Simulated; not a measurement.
# Ru3B2Ce, a composed functional: a self-consistent calculation at fixed positions

Program: an electronic-structure code (development build), plane waves with its own PAW datasets. The cell is strained, with displaced atoms. It was generated, and needn't be a real material.

## Input

Lengths are in Å, energies in eV and positions fractional. Keys for the starting density, mixing and convergence are left out.

```yaml
crystal:
  lattice:
    - [5.44026217, -0.04747199, -0.03336535]
    - [-2.76124302, 4.78818603, -0.0459079]
    - [-0.01805604, -0.03911159, 2.98244023]
  atoms:
    - { symbol: Ru, position: [0.49707382, 0.99452877, 0.50400402] }
    - { symbol: Ru, position: [0.50142554, 0.50106879, 0.50141106] }
    - { symbol: Ru, position: [0.99903129, 0.49869975, 0.4988727] }
    - { symbol: B, position: [0.33280977, 0.66612445, 0.99717286] }
    - { symbol: B, position: [0.6646724, 0.3355259, 0.00034791] }
    - { symbol: Ce, position: [0.99378825, 0.99743006, 0.99298058] }
kpoints:
  mp_grid: { grid: [4, 4, 6], shift: [0.5, 0.0, 0.0] }
magnetization:
  spin_polarized: false
scf:
  occupations: { method: fermi_dirac }
  lower_state_search: "off"
hamiltonian:
  pseudopotentials: { kind: paw }
  xc: { exchange: b88, correlation: vwn5 }
basis:
  ecutwfc: 420
```

## Result

- Free energy: -24823.9583 eV per cell, -4137.3264 eV per atom (its zero depends on the PAW datasets)
- Energy extrapolated to zero smearing: -24823.8726 eV per cell
- Valence electrons: 66
- k-points at the start of the run: 48
- Spin: not polarised

Electrons near each atom are the smooth valence density's integral over a sphere (radii in Å: Ru 1.40, B 1.15, Ce 1.40). The spheres may overlap, only waves up to 11 Å⁻¹ are summed, and the values aren't ionic charges.

| Atom | Electrons |
|---|---|
| Ru 1 | 15.63 |
| Ru 2 | 15.65 |
| Ru 3 | 15.66 |
| B 4 | 3.30 |
| B 5 | 3.26 |
| Ce 6 | 9.58 |

Long-wave Fourier components of the smooth valence density, as its integral over the cell times exp(-iG·r), in electrons:

| h k l | d, Å | Re | Im |
|---|---|---|---|
| 0 1 0 | 4.763 | -7.25 | 0.57 |
| 1 -1 0 | 4.760 | -7.16 | 0.36 |
| 1 0 0 | 4.688 | -7.22 | 0.25 |
| 0 0 1 | 2.982 | -21.6 | 0.49 |
| 1 -2 0 | 2.763 | -2.70 | 0.41 |
| 1 1 0 | 2.721 | -2.75 | -0.52 |
| 2 -1 0 | 2.720 | -2.76 | 0.38 |
| 0 1 -1 | 2.558 | 10.5 | -0.55 |
| 1 0 -1 | 2.543 | 10.4 | 0.35 |
| 1 -1 1 | 2.529 | 10.3 | -0.01 |
| 1 -1 -1 | 2.524 | 10.3 | -0.13 |
| 0 1 1 | 2.498 | 10.1 | 0.11 |
| 1 0 1 | 2.489 | 10.1 | -0.06 |
| 0 2 0 | 2.381 | 24.4 | 0.65 |

This state isn't known to be the ground state.
